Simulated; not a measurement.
# Se2Sc2, r2SCAN: a self-consistent calculation at fixed positions

Program: an electronic-structure code (development build), plane waves with its own PAW datasets. The cell is strained, with displaced atoms. It was generated, and needn't be a real material.

## Input

Lengths are in Å, energies in eV and positions fractional. Keys for the starting density, mixing and convergence are left out.

```yaml
crystal:
  lattice:
    - [-2.7951, 5.519329, 2.746649]
    - [2.771508, -0.004509, 2.732076]
    - [2.756546, 2.735161, 0.010454]
  atoms:
    - { symbol: Se, position: [0.228687, 0.728762, 0.516798] }
    - { symbol: Se, position: [0.726912, 0.245751, 0.478445] }
    - { symbol: Sc, position: [0.030428, 0.049046, 0.928386] }
    - { symbol: Sc, position: [0.519572, 0.508305, 0.00011] }
kpoints:
  mp_grid: { grid: [3, 6, 6], shift: [0.5, 0.0, 0.5] }
magnetization:
  spin_polarized: false
scf:
  occupations: { method: fermi_dirac }
  lower_state_search: "off"
hamiltonian:
  pseudopotentials: { kind: paw }
  xc: r2scan
basis:
  ecutwfc: 500
```

## Result

- Free energy: -15243.9547 eV per cell, -3810.9887 eV per atom (its zero depends on the PAW datasets)
- Energy extrapolated to zero smearing: -15243.9122 eV per cell
- Valence electrons: 54
- k-points at the start of the run: 54
- Spin: not polarised

Electrons near each atom are the smooth valence density's integral over a sphere (radii in Å: Se 1.40, Sc 1.40). The spheres may overlap, only waves up to 11 Å⁻¹ are summed, and the values aren't ionic charges.

| Atom | Electrons |
|---|---|
| Se 1 | 15.36 |
| Se 2 | 15.32 |
| Sc 3 | 9.64 |
| Sc 4 | 9.61 |

Long-wave Fourier components of the smooth valence density, as the integral over the cell of the density times exp(-iG·r), in electrons:

| h k l | d, Å | Re | Im |
|---|---|---|---|
| 1 0 0 | 6.381 | -0.26 | -0.66 |
| 0 1 1 | 3.328 | -1.62 | 1.21 |
| 1 0 1 | 3.300 | 2.73 | 3.06 |
| 0 1 0 | 3.297 | -1.56 | -1.84 |
| 2 0 0 | 3.191 | -9.26 | -10.5 |
| 1 -1 0 | 3.179 | -9.47 | -1.05 |
| 1 1 1 | 3.173 | -8.89 | -6.82 |
| 0 0 1 | 3.156 | -9.96 | 2.56 |
| 1 -1 -1 | 2.770 | 32.1 | -1.45 |
| 2 0 1 | 2.748 | 31.0 | 4.84 |
| 1 1 0 | 2.730 | 30.7 | 0.62 |
| 2 -1 0 | 2.540 | 1.33 | 0.91 |
| 2 1 1 | 2.520 | 1.49 | 0.86 |
| 1 0 -1 | 2.516 | -3.25 | -2.86 |

This state isn't known to be the ground state.
